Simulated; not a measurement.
# Al6Ni4La2, PBEsol with spin-orbit coupling: a self-consistent calculation at fixed positions

Program: an electronic-structure code (development build), plane waves with its own PAW datasets. The cell is strained, with displaced atoms. It was generated, and needn't be a real material.

## Input

Lengths are in Å, energies in eV and positions fractional. Keys for the starting density, mixing and convergence are left out.

```yaml
crystal:
  lattice:
    - [5.163062, 3.975595, -0.00013]
    - [5.164046, -3.976872, -0.000214]
    - [0.000174, -5.5e-05, -5.214436]
  atoms:
    - { symbol: Al, position: [0.467584, 0.9675, 0.744917] }
    - { symbol: Al, position: [0.524199, 0.065696, 0.235236] }
    - { symbol: Al, position: [0.927951, 0.482552, 0.28291] }
    - { symbol: Al, position: [0.072447, 0.492366, 0.74565] }
    - { symbol: Ni, position: [0.197233, 0.200811, 0.988798] }
    - { symbol: Ni, position: [0.822848, 0.796529, 0.503295] }
    - { symbol: Ni, position: [0.756481, 0.824301, 0.998541] }
    - { symbol: Ni, position: [0.207004, 0.160452, 0.496114] }
    - { symbol: Al, position: [0.008831, 0.934324, 0.831861] }
    - { symbol: Al, position: [0.962337, 0.039461, 0.246208] }
    - { symbol: La, position: [0.650299, 0.366828, 0.718996] }
    - { symbol: La, position: [0.351908, 0.681491, 0.244991] }
kpoints:
  mp_grid: { grid: [3, 3, 4], shift: [0.5, 0.5, 0.5] }
magnetization:
  noncollinear: true
  spin_orbit: true
scf:
  occupations: { method: fermi_dirac }
hamiltonian:
  pseudopotentials: { kind: paw_fr }
  xc: pbesol
basis:
  ecutwfc: 420
```

## Result

- Free energy: -38706.1308 eV per cell, -3225.5109 eV per atom (its zero depends on the PAW datasets)
- Energy extrapolated to zero smearing: -38706.0199 eV per cell
- Valence electrons: 112
- k-points at the start of the run: 18
- Spin: spinor wavefunctions, with every site's spin moment under 0.01 μB

Electrons near each atom are the smooth valence density's integral over a sphere (radii in Å: Al 1.40, Ni 1.38, La 1.40). The spheres may overlap, only waves up to 11 Å⁻¹ are summed, and the values aren't ionic charges.

| Atom | Electrons |
|---|---|
| Al 1 | 2.46 |
| Al 2 | 2.40 |
| Al 3 | 2.23 |
| Al 4 | 2.29 |
| Ni 5 | 17.95 |
| Ni 6 | 17.87 |
| Ni 7 | 18.04 |
| Ni 8 | 17.92 |
| Al 9 | 2.56 |
| Al 10 | 2.50 |
| La 11 | 8.24 |
| La 12 | 8.24 |

Long-wave Fourier components of the smooth valence density, as its integral over the cell times exp(-iG·r), in electrons:

| h k l | d, Å | Re | Im |
|---|---|---|---|
| 0 1 0 | 6.302 | 21.1 | 1.88 |
| 1 0 0 | 6.300 | 11.9 | 0.10 |
| 0 0 1 | 5.214 | -0.63 | 0.89 |
| 1 1 0 | 5.164 | -38.2 | -4.56 |
| 0 1 1 | 4.018 | 9.19 | -2.69 |
| 0 1 -1 | 4.017 | -7.91 | -0.01 |
| 1 0 1 | 4.017 | -11.9 | 1.12 |
| 1 0 -1 | 4.017 | 3.07 | 0.24 |
| 1 -1 0 | 3.976 | 52.3 | -1.00 |
| 1 1 1 | 3.669 | -5.00 | -1.68 |
| 1 1 -1 | 3.669 | -3.42 | 1.03 |
| 1 -1 -1 | 3.162 | -7.53 | 11.2 |
| 1 -1 1 | 3.162 | 7.64 | 15.5 |
| 1 2 0 | 3.159 | -51.6 | -2.34 |

This state isn't known to be the ground state.
